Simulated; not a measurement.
# Si2Pt2Sr, PBE: a self-consistent calculation at fixed positions

Program: an electronic-structure code (development build), plane waves with its own PAW datasets. The cell is a known structure type with other elements put in, at an estimated volume. It was generated, and needn't be a real material.

## Input

Lengths are in Å, energies in eV and positions fractional. Keys for the starting density, mixing and convergence are left out.

```yaml
crystal:
  lattice:
    - [0.0, 4.262951, 0.0]
    - [4.262951, 0.0, 0.0]
    - [2.131475, 2.131475, -4.901226]
  atoms:
    - { symbol: Si, position: [0.375, 0.375, 0.25] }
    - { symbol: Si, position: [0.625, 0.625, 0.75] }
    - { symbol: Pt, position: [0.75, 0.25, 0.5] }
    - { symbol: Pt, position: [0.25, 0.75, 0.5] }
    - { symbol: Sr, position: [0.0, 0.0, 0.0] }
kpoints:
  mp_grid: { grid: [5, 5, 4], shift: [0.5, 0.5, 0.0] }
magnetization:
  spin_polarized: false
scf:
  occupations: { method: methfessel_paxton, width: 0.0124 }
  lower_state_search: "off"
hamiltonian:
  pseudopotentials: { kind: paw }
  xc: pbe
basis:
  ecutwfc: 420
```

## Result

- Free energy: -29865.9792 eV per cell, -5973.1958 eV per atom (its zero depends on the PAW datasets)
- Energy extrapolated to zero smearing: -29865.9791 eV per cell
- Valence electrons: 54
- k-points at the start of the run: 33
- Spin: not polarised

Electrons near each atom are the smooth valence density's integral over a sphere (radii in Å: Si 1.40, Pt 1.40, Sr 1.40). The spheres may overlap, only waves up to 11 Å⁻¹ are summed, and the values aren't ionic charges.

| Atom | Electrons |
|---|---|
| Si 1 | 3.75 |
| Si 2 | 3.75 |
| Pt 3 | 17.20 |
| Pt 4 | 17.20 |
| Sr 5 | 8.16 |

Long-wave Fourier components of the smooth valence density, as its integral over the cell times exp(-iG·r), in electrons:

| h k l | d, Å | Re | Im |
|---|---|---|---|
| 0 0 1 | 4.901 | -22.3 | 0.00 |
| 0 1 0 | 3.909 | 3.41 | 0.00 |
| 0 1 1 | 3.909 | 3.41 | 0.00 |
| 1 0 0 | 3.909 | 3.41 | 0.00 |
| 1 0 1 | 3.909 | 3.41 | 0.00 |
| 1 1 1 | 3.014 | -15.0 | 0.00 |
| 1 -1 0 | 3.014 | -15.0 | 0.00 |
| 0 1 2 | 2.593 | 4.66 | 0.00 |
| 0 1 -1 | 2.593 | 4.66 | 0.00 |
| 1 0 2 | 2.593 | 4.66 | 0.00 |
| 1 0 -1 | 2.593 | 4.66 | 0.00 |
| 1 1 0 | 2.568 | 22.1 | 0.00 |
| 1 1 2 | 2.568 | 22.1 | 0.00 |
| 1 -1 1 | 2.568 | 22.1 | 0.00 |

This state isn't known to be the ground state.
